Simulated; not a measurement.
# CuHo, PBE: a self-consistent calculation at fixed positions

Program: an electronic-structure code (development build), plane waves with its own PAW datasets. The cell is a known structure type with other elements put in, then strained and with its atoms displaced. It was generated, and needn't be a real material.

## Input

Lengths are in Å, energies in eV and positions fractional. Keys for the starting density, mixing and convergence are left out.

```yaml
crystal:
  lattice:
    - [3.372623, 0.042675, 0.00328]
    - [0.042675, 3.326814, 0.04723]
    - [0.00328, 0.04723, 3.418827]
  atoms:
    - { symbol: Cu, position: [0.003578, 0.985476, 0.998124] }
    - { symbol: Ho, position: [0.512361, 0.492751, 0.504521] }
kpoints:
  mp_grid: { grid: [5, 5, 5], shift: [0.0, 0.0, 0.5] }
magnetization:
  spin_polarized: false
scf:
  occupations: { method: fermi_dirac }
  lower_state_search: "off"
hamiltonian:
  pseudopotentials: { kind: paw }
  xc: pbe
basis:
  ecutwfc: 420
```

## Result

- Free energy: -17942.5319 eV per cell, -8971.2659 eV per atom (its zero depends on the PAW datasets)
- Energy extrapolated to zero smearing: -17942.2073 eV per cell
- Valence electrons: 40
- k-points at the start of the run: 63
- Spin: not polarised

Electrons near each atom are the smooth valence density's integral over a sphere (radii in Å: Cu 1.40, Ho 1.40). The spheres may overlap, only waves up to 11 Å⁻¹ are summed, and the values aren't ionic charges.

| Atom | Electrons |
|---|---|
| Cu 1 | 18.54 |
| Ho 2 | 19.02 |

Long-wave Fourier components of the smooth valence density, as the integral over the cell of the density times exp(-iG·r), in electrons:

| h k l | d, Å | Re | Im |
|---|---|---|---|
| 0 0 1 | 3.418 | 0.68 | 0.60 |
| 1 0 0 | 3.372 | 0.74 | 0.79 |
| 0 1 0 | 3.325 | 0.69 | 0.73 |
| 0 1 1 | 2.417 | 24.3 | 1.53 |
| 1 0 1 | 2.402 | 24.2 | -1.34 |
| 1 0 -1 | 2.399 | 24.3 | -1.00 |
| 1 1 0 | 2.398 | 24.2 | 0.52 |
| 0 1 -1 | 2.351 | 23.8 | 1.83 |
| 1 -1 0 | 2.338 | 23.6 | -2.80 |
| 1 1 1 | 1.983 | 1.81 | 1.47 |
| 1 -1 -1 | 1.947 | 1.83 | -0.52 |
| 1 1 -1 | 1.944 | 1.87 | 0.66 |
| 1 -1 1 | 1.913 | 1.97 | 0.25 |
| 0 0 2 | 1.709 | 17.4 | -0.19 |

This state isn't known to be the ground state. Spin polarisation was switched off, and a magnetic state may lie much lower.
